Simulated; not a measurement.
# Cd2I4, a composed functional: a self-consistent calculation at fixed positions

Program: an electronic-structure code (development build), plane waves with its own PAW datasets. The cell is strained, with displaced atoms. It was generated, and needn't be a real material.

## Input

Lengths are in Å, energies in eV and positions fractional. Keys for the starting density, mixing and convergence are left out.

```yaml
crystal:
  lattice:
    - [4.083646, -0.142882, -0.073756]
    - [-2.165562, 3.803392, 0.057399]
    - [-0.237794, 0.076394, 13.569539]
  atoms:
    - { symbol: Cd, position: [0.343391, 0.631606, 0.000581] }
    - { symbol: Cd, position: [0.697535, 0.367509, 0.486956] }
    - { symbol: I, position: [0.337427, 0.720963, 0.367364] }
    - { symbol: I, position: [0.672233, 0.284627, 0.877551] }
    - { symbol: I, position: [0.966177, 0.969154, 0.624285] }
    - { symbol: I, position: [0.978113, 0.966632, 0.135172] }
kpoints:
  mp_grid: { grid: [5, 5, 2], shift: [0.5, 0.0, 0.5] }
magnetization:
  spin_polarized: false
scf:
  occupations: { method: fermi_dirac }
  lower_state_search: "off"
hamiltonian:
  pseudopotentials: { kind: paw }
  xc: { exchange: rpbe, correlation: pbe }
basis:
  ecutwfc: 420
```

## Result

- Free energy: -46616.5127 eV per cell, -7769.4188 eV per atom (its zero depends on the PAW datasets)
- Energy extrapolated to zero smearing: -46616.5126 eV per cell
- Valence electrons: 108
- k-points at the start of the run: 25
- Spin: not polarised

Electrons near each atom are the smooth valence density's integral over a sphere (radii in Å: Cd 1.40, I 1.40). The spheres may overlap, only waves up to 11 Å⁻¹ are summed, and the values aren't ionic charges.

| Atom | Electrons |
|---|---|
| Cd 1 | 18.61 |
| Cd 2 | 18.60 |
| I 3 | 15.14 |
| I 4 | 15.13 |
| I 5 | 15.10 |
| I 6 | 15.12 |

Long-wave Fourier components of the smooth valence density, as its integral over the cell times exp(-iG·r), in electrons:

| h k l | d, Å | Re | Im |
|---|---|---|---|
| 0 0 1 | 13.563 | 0.00 | -3.16 |
| 0 0 2 | 6.781 | 33.4 | 2.79 |
| 0 0 3 | 4.521 | 0.46 | -0.21 |
| 0 1 0 | 3.725 | -1.85 | 4.82 |
| 1 -1 0 | 3.682 | -5.03 | 1.05 |
| 0 1 1 | 3.601 | 14.7 | 6.23 |
| 1 -1 -1 | 3.586 | -6.70 | 15.8 |
| 0 1 -1 | 3.584 | -16.8 | 5.88 |
| 1 -1 1 | 3.521 | 11.5 | 16.3 |
| 1 0 0 | 3.477 | -1.74 | 5.99 |
| 0 0 4 | 3.391 | -15.9 | 5.68 |
| 1 0 -1 | 3.389 | 9.68 | -13.3 |
| 1 0 1 | 3.348 | -16.8 | -12.3 |
| 1 -1 -2 | 3.286 | -12.3 | 39.8 |

This state isn't known to be the ground state.
